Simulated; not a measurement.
# Y2Mn2C6, r2SCAN: a self-consistent calculation at fixed positions

Program: an electronic-structure code (development build), plane waves with its own PAW datasets. The cell is a known structure type with other elements put in, at an estimated volume. It was generated, and needn't be a real material.

## Input

Lengths are in Å, energies in eV and positions fractional. Keys for the starting density, mixing and convergence are left out.

```yaml
crystal:
  lattice:
    - [1.788509, 3.097799, 0.0]
    - [-3.577027, 0.0, 0.0]
    - [0.0, 0.0, 11.187478]
  atoms:
    - { symbol: "Y", position: [0.0, 0.0, 0.0] }
    - { symbol: "Y", position: [0.0, 0.0, 0.5] }
    - { symbol: Mn, position: [0.66667, 0.33334, 0.25] }
    - { symbol: Mn, position: [0.33333, 0.66667, 0.75] }
    - { symbol: C, position: [0.0, 0.0, 0.25] }
    - { symbol: C, position: [0.0, 0.0, 0.75] }
    - { symbol: C, position: [0.66667, 0.33334, 0.08707] }
    - { symbol: C, position: [0.33333, 0.66667, 0.58707] }
    - { symbol: C, position: [0.66667, 0.33334, 0.41293] }
    - { symbol: C, position: [0.33334, 0.66667, 0.91293] }
kpoints:
  mp_grid: { grid: [6, 6, 2], shift: [0.0, 0.0, 0.0] }
magnetization:
  spin_polarized: false
scf:
  occupations: { method: cold, width: 0.0662 }
  lower_state_search: "off"
hamiltonian:
  pseudopotentials: { kind: paw }
  xc: r2scan
basis:
  ecutwfc: 500
```

## Result

- Free energy: -17025.8540 eV per cell, -1702.5854 eV per atom (its zero depends on the PAW datasets)
- Energy extrapolated to zero smearing: -17025.8532 eV per cell
- Valence electrons: 76
- k-points at the start of the run: 14
- Spin: not polarised

Electrons near each atom are the smooth valence density's integral over a sphere (radii in Å: Y 1.40, Mn 1.40, C 1.06). The spheres may overlap, only waves up to 11 Å⁻¹ are summed, and the values aren't ionic charges.

| Atom | Electrons |
|---|---|
| Y 1 | 9.37 |
| Y 2 | 9.37 |
| Mn 3 | 15.57 |
| Mn 4 | 15.57 |
| C 5 | 3.48 |
| C 6 | 3.48 |
| C 7 | 3.80 |
| C 8 | 3.80 |
| C 9 | 3.80 |
| C 10 | 3.80 |

Long-wave Fourier components of the smooth valence density, as its integral over the cell times exp(-iG·r), in electrons:

| h k l | d, Å | Re | Im |
|---|---|---|---|
| 0 0 2 | 5.594 | -9.79 | 0.00 |
| 0 1 0 | 3.098 | 0.07 | 0.00 |
| 1 0 0 | 3.098 | 0.07 | 0.00 |
| 1 -1 0 | 3.098 | 0.07 | 0.00 |
| 0 1 1 | 2.986 | -22.1 | 0.00 |
| 0 1 -1 | 2.986 | 22.1 | 0.00 |
| 1 0 1 | 2.986 | 22.1 | 0.00 |
| 1 0 -1 | 2.986 | -22.1 | 0.00 |
| 1 -1 1 | 2.986 | -22.1 | 0.00 |
| 1 -1 -1 | 2.986 | 22.1 | 0.00 |
| 0 0 4 | 2.797 | 28.8 | 0.00 |
| 0 1 2 | 2.710 | 13.0 | 0.00 |
| 0 1 -2 | 2.710 | 13.0 | 0.00 |
| 1 0 2 | 2.710 | 13.0 | 0.00 |

This state isn't known to be the ground state.
